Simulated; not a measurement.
# Ta2Se4, PBEsol: a self-consistent calculation at fixed positions

Program: an electronic-structure code (development build), plane waves with its own PAW datasets. The cell matches entry 2310532 of the Crystallography Open Database, at 0.992 times its volume per atom.

## Input

Lengths are in Å, energies in eV and positions fractional. Keys for the starting density, mixing and convergence are left out.

```yaml
crystal:
  lattice:
    - [3.42109561, 0.0, 0.0]
    - [-1.7105478, 2.96275856, 0.0]
    - [0.0, 0.0, 12.67700443]
  atoms:
    - { symbol: Ta, position: [0.0, 0.0, 0.25] }
    - { symbol: Ta, position: [0.0, 0.0, 0.75] }
    - { symbol: Se, position: [0.3333, 0.6667, 0.118] }
    - { symbol: Se, position: [0.6666, 0.3333, 0.618] }
    - { symbol: Se, position: [0.3333, 0.6667, 0.382] }
    - { symbol: Se, position: [0.6667, 0.3334, 0.882] }
kpoints:
  mp_grid: { grid: [6, 6, 2], shift: [0.0, 0.0, 0.0] }
magnetization:
  spin_polarized: false
scf:
  occupations: { method: fermi_dirac }
  lower_state_search: "off"
hamiltonian:
  pseudopotentials: { kind: paw }
  xc: pbesol
basis:
  ecutwfc: 420
```

## Result

- Free energy: -41314.9374 eV per cell, -6885.8229 eV per atom (its zero depends on the PAW datasets)
- Energy extrapolated to zero smearing: -41314.8679 eV per cell
- Valence electrons: 90
- k-points at the start of the run: 26
- Spin: not polarised

Electrons near each atom are the smooth valence density's integral over a sphere (radii in Å: Ta 1.40, Se 1.40). The spheres may overlap, only waves up to 11 Å⁻¹ are summed, and the values aren't ionic charges.

| Atom | Electrons |
|---|---|
| Ta 1 | 11.32 |
| Ta 2 | 11.32 |
| Se 3 | 15.17 |
| Se 4 | 15.17 |
| Se 5 | 15.17 |
| Se 6 | 15.17 |

Long-wave Fourier components of the smooth valence density, as its integral over the cell times exp(-iG·r), in electrons:

| h k l | d, Å | Re | Im |
|---|---|---|---|
| 0 0 2 | 6.338 | -16.7 | 0.00 |
| 0 0 4 | 3.169 | -30.5 | 0.00 |
| 1 0 0 | 2.963 | -8.71 | 0.00 |
| 0 1 0 | 2.963 | -8.71 | 0.00 |
| 1 -1 0 | 2.963 | -8.71 | -0.01 |
| 0 1 1 | 2.885 | 24.8 | 0.00 |
| 0 1 -1 | 2.885 | -24.9 | 0.01 |
| 1 0 1 | 2.885 | -24.8 | 0.00 |
| 1 0 -1 | 2.885 | 24.9 | 0.01 |
| 1 -1 1 | 2.885 | 24.8 | 0.01 |
| 1 -1 -1 | 2.885 | -24.8 | -0.01 |
| 0 1 2 | 2.684 | -13.0 | -0.01 |
| 0 1 -2 | 2.684 | -13.0 | 0.01 |
| 1 0 2 | 2.684 | -13.0 | 0.01 |

This state isn't known to be the ground state.
